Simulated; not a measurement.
# Ga2Mo6, a composed functional: a self-consistent calculation at fixed positions

Program: an electronic-structure code (development build), plane waves with its own PAW datasets. The cell is a known structure type with other elements put in, at an estimated volume. It was generated, and needn't be a real material.

## Input

Lengths are in Å, energies in eV and positions fractional. Keys for the starting density, mixing and convergence are left out.

```yaml
crystal:
  lattice:
    - [5.83189507, 0.0, 0.0]
    - [-2.91594804, 5.05057125, 0.0]
    - [0.0, 0.0, 4.70756424]
  atoms:
    - { symbol: Ga, position: [0.3333, 0.6667, 0.25] }
    - { symbol: Ga, position: [0.6666, 0.3333, 0.75] }
    - { symbol: Mo, position: [0.833, 0.666, 0.25] }
    - { symbol: Mo, position: [0.167, 0.833, 0.75] }
    - { symbol: Mo, position: [0.334, 0.167, 0.25] }
    - { symbol: Mo, position: [0.167, 0.334, 0.75] }
    - { symbol: Mo, position: [0.833, 0.167, 0.25] }
    - { symbol: Mo, position: [0.666, 0.833, 0.75] }
kpoints:
  mp_grid: { grid: [4, 4, 4], shift: [0.0, 0.0, 0.0] }
magnetization:
  spin_polarized: false
scf:
  occupations: { method: fermi_dirac }
  lower_state_search: "off"
hamiltonian:
  pseudopotentials: { kind: paw }
  xc: { exchange: { slater: 0.56, rpw86: 0.44 }, correlation: pbe }
basis:
  ecutwfc: 420
```

## Result

- Free energy: -36774.7559 eV per cell, -4596.8445 eV per atom (its zero depends on the PAW datasets)
- Energy extrapolated to zero smearing: -36774.6416 eV per cell
- Valence electrons: 110
- k-points at the start of the run: 21
- Spin: not polarised

Electrons near each atom are the smooth valence density's integral over a sphere (radii in Å: Ga 1.40, Mo 1.40). The spheres may overlap, only waves up to 11 Å⁻¹ are summed, and the values aren't ionic charges.

| Atom | Electrons |
|---|---|
| Ga 1 | 12.22 |
| Ga 2 | 12.22 |
| Mo 3 | 12.50 |
| Mo 4 | 12.50 |
| Mo 5 | 12.50 |
| Mo 6 | 12.50 |
| Mo 7 | 12.50 |
| Mo 8 | 12.50 |

Long-wave Fourier components of the smooth valence density, as its integral over the cell times exp(-iG·r), in electrons:

| h k l | d, Å | Re | Im |
|---|---|---|---|
| 0 1 0 | 5.051 | -0.16 | 0.00 |
| 1 0 0 | 5.051 | -0.16 | 0.00 |
| 1 -1 0 | 5.051 | -0.16 | 0.00 |
| 0 1 1 | 3.444 | 1.68 | 0.00 |
| 0 1 -1 | 3.444 | -1.68 | 0.00 |
| 1 0 1 | 3.444 | -1.68 | -0.01 |
| 1 0 -1 | 3.444 | 1.68 | 0.01 |
| 1 -1 1 | 3.444 | 1.68 | 0.01 |
| 1 -1 -1 | 3.444 | -1.68 | -0.01 |
| 1 1 0 | 2.916 | 3.10 | 0.01 |
| 1 -2 0 | 2.916 | 3.10 | 0.01 |
| 2 -1 0 | 2.916 | 3.10 | 0.01 |
| 0 2 0 | 2.525 | -26.9 | 0.00 |
| 2 0 0 | 2.525 | -26.9 | -0.01 |

This state isn't known to be the ground state.
